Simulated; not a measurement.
# IAlF4, PBE: a self-consistent calculation at fixed positions

Program: an electronic-structure code (development build), plane waves with its own PAW datasets. The cell is a crystal's, with a point defect. It was generated, and needn't be a real material.

## Input

Lengths are in Å, energies in eV and positions fractional. Keys for the starting density, mixing and convergence are left out.

```yaml
crystal:
  lattice:
    - [3.88356, -0.000117, 0.001548]
    - [-0.000117, 3.879107, -0.005635]
    - [0.002723, -0.009915, 6.827803]
  atoms:
    - { symbol: I, position: [0.501145, 0.500224, 0.498167] }
    - { symbol: Al, position: [0.9881, 0.010533, 0.003375] }
    - { symbol: F, position: [0.52666, 0.975971, 0.001857] }
    - { symbol: F, position: [0.991338, 0.518672, 0.990047] }
    - { symbol: F, position: [0.022705, 0.015772, 0.270891] }
    - { symbol: F, position: [0.006052, 0.984669, 0.725109] }
kpoints:
  mp_grid: { grid: [5, 5, 3], shift: [0.0, 0.0, 0.5] }
magnetization:
  spin_polarized: false
scf:
  occupations: { method: methfessel_paxton, width: 0.0542 }
  lower_state_search: "off"
hamiltonian:
  pseudopotentials: { kind: paw }
  xc: pbe
total_charge: -1
basis:
  ecutwfc: 420
```

## Result

- Free energy: -11283.4286 eV per cell, -1880.5714 eV per atom (its zero depends on the PAW datasets)
- Energy extrapolated to zero smearing: -11283.4279 eV per cell
- Valence electrons: 49
- k-points at the start of the run: 38
- Spin: not polarised

Electrons near each atom are the smooth valence density's integral over a sphere (radii in Å: I 1.40, Al 1.40, F 0.96). The spheres may overlap, only waves up to 11 Å⁻¹ are summed, and the values aren't ionic charges.

| Atom | Electrons |
|---|---|
| I 1 | 14.99 |
| Al 2 | 3.44 |
| F 3 | 6.78 |
| F 4 | 6.77 |
| F 5 | 6.74 |
| F 6 | 6.72 |

Long-wave Fourier components of the smooth valence density, as its integral over the cell times exp(-iG·r), in electrons:

| h k l | d, Å | Re | Im |
|---|---|---|---|
| 0 0 1 | 6.828 | -1.69 | 0.12 |
| 1 0 0 | 3.884 | 0.94 | 0.44 |
| 0 1 0 | 3.879 | 0.85 | 1.60 |
| 0 0 2 | 3.414 | 11.9 | 0.53 |
| 0 1 -1 | 3.377 | 11.1 | 1.84 |
| 1 0 1 | 3.377 | 9.45 | 2.00 |
| 1 0 -1 | 3.375 | 10.7 | 0.84 |
| 0 1 1 | 3.369 | 8.81 | 1.18 |
| 1 -1 0 | 2.745 | 9.88 | -0.17 |
| 1 1 0 | 2.744 | 9.45 | -0.57 |
| 0 1 -2 | 2.567 | -18.3 | 2.56 |
| 1 0 2 | 2.565 | -18.0 | 2.36 |
| 1 0 -2 | 2.563 | -18.2 | 1.83 |
| 0 1 2 | 2.559 | -17.9 | 0.17 |

This state isn't known to be the ground state.
